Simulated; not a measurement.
# Mn2Pt2Si2, a composed functional: a self-consistent calculation at fixed positions

Program: an electronic-structure code (development build), plane waves with its own PAW datasets. The cell is a known structure type with other elements put in, at an estimated volume. It was generated, and needn't be a real material.

## Input

Lengths are in Å, energies in eV and positions fractional. Keys for the starting density, mixing and convergence are left out.

```yaml
crystal:
  lattice:
    - [3.833142, 0.0, 0.0]
    - [0.0, 3.833142, 0.0]
    - [0.0, 0.0, 5.810432]
  atoms:
    - { symbol: Mn, position: [0.0, 0.0, 0.0] }
    - { symbol: Mn, position: [0.5, 0.5, 0.0] }
    - { symbol: Pt, position: [0.5, 0.0, 0.727] }
    - { symbol: Pt, position: [0.0, 0.5, 0.273] }
    - { symbol: Si, position: [0.5, 0.0, 0.28] }
    - { symbol: Si, position: [0.0, 0.5, 0.72] }
kpoints:
  mp_grid: { grid: [3, 3, 2], shift: [0, 0, 0] }
magnetization:
  spin_polarized: false
scf:
  occupations: { method: fermi_dirac }
hamiltonian:
  pseudopotentials: { kind: paw }
  xc:
    exchange: pbe
    correlation: pbe
    exx: { coeff: 0.301, omega: 0.186 }
basis:
  ecutwfc: 420
```

## Result

The hybrid ran on the mesh above. Its free energy and density were then corrected to a 5×5×3 mesh, by adding the change that a PBE run showed between the two meshes.

- Free energy: -34115.8404 eV per cell, -5685.9734 eV per atom (its zero depends on the PAW datasets)
- Valence electrons: 74
- k-points at the start of the run: 6
- Spin: not polarised

Electrons near each atom are the smooth valence density's integral over a sphere (radii in Å: Mn 1.40, Pt 1.40, Si 1.40). The spheres may overlap, only waves up to 11 Å⁻¹ are summed, and the values aren't ionic charges.

| Atom | Electrons |
|---|---|
| Mn 1 | 15.16 |
| Mn 2 | 15.16 |
| Pt 3 | 17.27 |
| Pt 4 | 17.27 |
| Si 5 | 3.48 |
| Si 6 | 3.48 |

Long-wave Fourier components of the smooth valence density, as the integral over the cell of the density times exp(-iG·r), in electrons:

| h k l | d, Å | Re | Im |
|---|---|---|---|
| 0 0 1 | 5.810 | 21.3 | 0.00 |
| 0 1 1 | 3.200 | 0.00 | 20.4 |
| 0 1 -1 | 3.200 | 0.00 | -20.4 |
| 1 0 1 | 3.200 | 0.00 | -20.4 |
| 1 0 -1 | 3.200 | 0.00 | 20.4 |
| 0 0 2 | 2.905 | -1.59 | 0.00 |
| 1 1 0 | 2.710 | -1.50 | 0.00 |
| 1 -1 0 | 2.710 | -1.50 | 0.00 |
| 1 1 1 | 2.456 | 20.6 | 0.00 |
| 1 1 -1 | 2.456 | 20.6 | 0.00 |
| 1 -1 1 | 2.456 | 20.6 | 0.00 |
| 1 -1 -1 | 2.456 | 20.6 | 0.00 |
| 0 1 2 | 2.315 | 0.00 | -4.36 |
| 0 1 -2 | 2.315 | 0.00 | 4.36 |

This state isn't known to be the ground state. Spin polarisation was switched off, and a magnetic state may lie much lower.
